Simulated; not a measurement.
# Mn2F4, a composed functional: a self-consistent calculation at fixed positions

Program: an electronic-structure code (development build), plane waves with its own PAW datasets. The cell is a known structure type with other elements put in, at an estimated volume. It was generated, and needn't be a real material.

## Input

Lengths are in Å, energies in eV and positions fractional. Keys for the starting density, mixing and convergence are left out.

```yaml
crystal:
  lattice:
    - [4.650216, 0.0, 0.0]
    - [0.0, 4.650216, 0.0]
    - [0.0, 0.0, 3.098068]
  atoms:
    - { symbol: Mn, position: [0.0, 0.0, 0.0], spin: 4.5 }
    - { symbol: Mn, position: [0.5, 0.5, 0.5], spin: 4.5 }
    - { symbol: F, position: [0.303, 0.303, 0.0] }
    - { symbol: F, position: [0.197, 0.803, 0.5] }
    - { symbol: F, position: [0.697, 0.697, 0.0] }
    - { symbol: F, position: [0.803, 0.197, 0.5] }
kpoints:
  mp_grid: { grid: [2, 2, 4], shift: [0, 0, 0] }
magnetization:
  spin_polarized: true
scf:
  occupations: { method: fermi_dirac, width: 0.0172 }
  lower_state_search: full
hamiltonian:
  pseudopotentials: { kind: paw }
  xc:
    exchange: pbe
    correlation: pbe
    exx: { coeff: 0.214, omega: 0.265 }
basis:
  ecutwfc: 420
```

## Result

The hybrid ran on the mesh above. Its free energy and density were then corrected to a 4×4×6 mesh, by adding the change that a PBE run showed between the two meshes.

- Free energy: -11033.6076 eV per cell, -1838.9346 eV per atom (its zero depends on the PAW datasets)
- Valence electrons: 58
- Spin: collinear
- Total spin moment of the cell: about 0.0 μB

Electrons near each atom are the smooth valence density's integral over a sphere (radii in Å: Mn 1.40, F 0.96). The spheres may overlap, only waves up to 11 Å⁻¹ are summed, and the values aren't ionic charges. The spin moments are the program's own, from other spheres that don't overlap.

| Atom | Electrons | Spin moment, μB |
|---|---|---|
| Mn 1 | 14.67 | -4.11 |
| Mn 2 | 14.67 | 4.11 |
| F 3 | 6.83 | 0.03 |
| F 4 | 6.83 | -0.03 |
| F 5 | 6.83 | 0.03 |
| F 6 | 6.83 | -0.03 |

Long-wave Fourier components of the smooth valence density, as its integral over the cell times exp(-iG·r), in electrons:

| h k l | d, Å | Re | Im |
|---|---|---|---|
| 1 1 0 | 3.288 | 24.2 | 0.00 |
| 1 -1 0 | 3.288 | 24.2 | 0.00 |
| 0 1 1 | 2.578 | 12.3 | 0.00 |
| 0 1 -1 | 2.578 | 12.3 | 0.00 |
| 1 0 1 | 2.578 | 12.3 | 0.00 |
| 1 0 -1 | 2.578 | 12.3 | 0.00 |
| 0 2 0 | 2.325 | 2.95 | 0.00 |
| 2 0 0 | 2.325 | 2.95 | 0.00 |
| 1 1 1 | 2.255 | -16.2 | 0.00 |
| 1 1 -1 | 2.255 | -16.2 | 0.00 |
| 1 -1 1 | 2.255 | 16.2 | 0.00 |
| 1 -1 -1 | 2.255 | 16.2 | 0.00 |
| 1 2 0 | 2.080 | 9.81 | 0.00 |
| 1 -2 0 | 2.080 | -9.81 | 0.00 |

This state isn't known to be the ground state.
